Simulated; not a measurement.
# Ca4AgY, PBE: a self-consistent calculation at fixed positions

Program: an electronic-structure code (development build), plane waves with its own PAW datasets. The cell is a stack of two films. It was generated, and needn't be a real material.

## Input

Lengths are in Å, energies in eV and positions fractional. Keys for the starting density, mixing and convergence are left out.

```yaml
crystal:
  lattice:
    - [3.693752, -0.018191, 0.034009]
    - [-0.612434, -3.644906, 0.016091]
    - [0.153091, -0.101521, 17.167459]
  atoms:
    - { symbol: Ca, position: [0.66119, 0.839201, 0.096656] }
    - { symbol: Ca, position: [0.171222, 0.345495, 0.281111] }
    - { symbol: Ca, position: [0.653909, 0.796789, 0.469929] }
    - { symbol: Ca, position: [0.103079, 0.309122, 0.668197] }
    - { symbol: Ag, position: [0.635902, 0.612525, 0.839049] }
    - { symbol: "Y", position: [0.142251, 0.121596, 0.947947] }
kpoints:
  mp_grid: { grid: [5, 5, 1], shift: [0.5, 0.0, 0.5] }
magnetization:
  spin_polarized: false
scf:
  occupations: { method: fermi_dirac, width: 0.0394 }
  lower_state_search: "off"
hamiltonian:
  pseudopotentials: { kind: paw }
  xc: pbe
basis:
  ecutwfc: 420
```

## Result

- Free energy: -18706.0584 eV per cell, -3117.6764 eV per atom (its zero depends on the PAW datasets)
- Energy extrapolated to zero smearing: -18706.0367 eV per cell
- Valence electrons: 70
- k-points at the start of the run: 13
- Spin: not polarised

Electrons near each atom are the smooth valence density's integral over a sphere (radii in Å: Ca 1.40, Ag 1.40, Y 1.40). The spheres may overlap, only waves up to 11 Å⁻¹ are summed, and the values aren't ionic charges.

| Atom | Electrons |
|---|---|
| Ca 1 | 8.41 |
| Ca 2 | 8.32 |
| Ca 3 | 8.31 |
| Ca 4 | 8.29 |
| Ag 5 | 17.96 |
| Y 6 | 8.78 |

Long-wave Fourier components of the smooth valence density, as its integral over the cell times exp(-iG·r), in electrons:

| h k l | d, Å | Re | Im |
|---|---|---|---|
| 0 0 1 | 17.164 | 11.8 | 10.8 |
| 0 0 2 | 8.582 | -1.51 | 12.7 |
| 0 0 3 | 5.721 | -8.24 | 3.23 |
| 0 0 4 | 4.291 | -6.17 | -3.76 |
| 0 1 0 | 3.648 | -6.99 | 5.28 |
| 1 0 0 | 3.645 | -4.39 | 7.11 |
| 1 0 1 | 3.580 | -9.16 | 0.72 |
| 0 1 1 | 3.577 | -0.96 | -5.23 |
| 0 1 -1 | 3.559 | 3.46 | 11.6 |
| 1 0 -1 | 3.551 | 2.02 | 6.03 |
| 0 0 5 | 3.433 | -13.7 | -21.3 |
| 1 0 2 | 3.379 | -7.24 | -2.07 |
| 0 1 2 | 3.371 | 9.10 | -1.02 |
| 0 1 -2 | 3.343 | 20.4 | 16.1 |

This state isn't known to be the ground state.
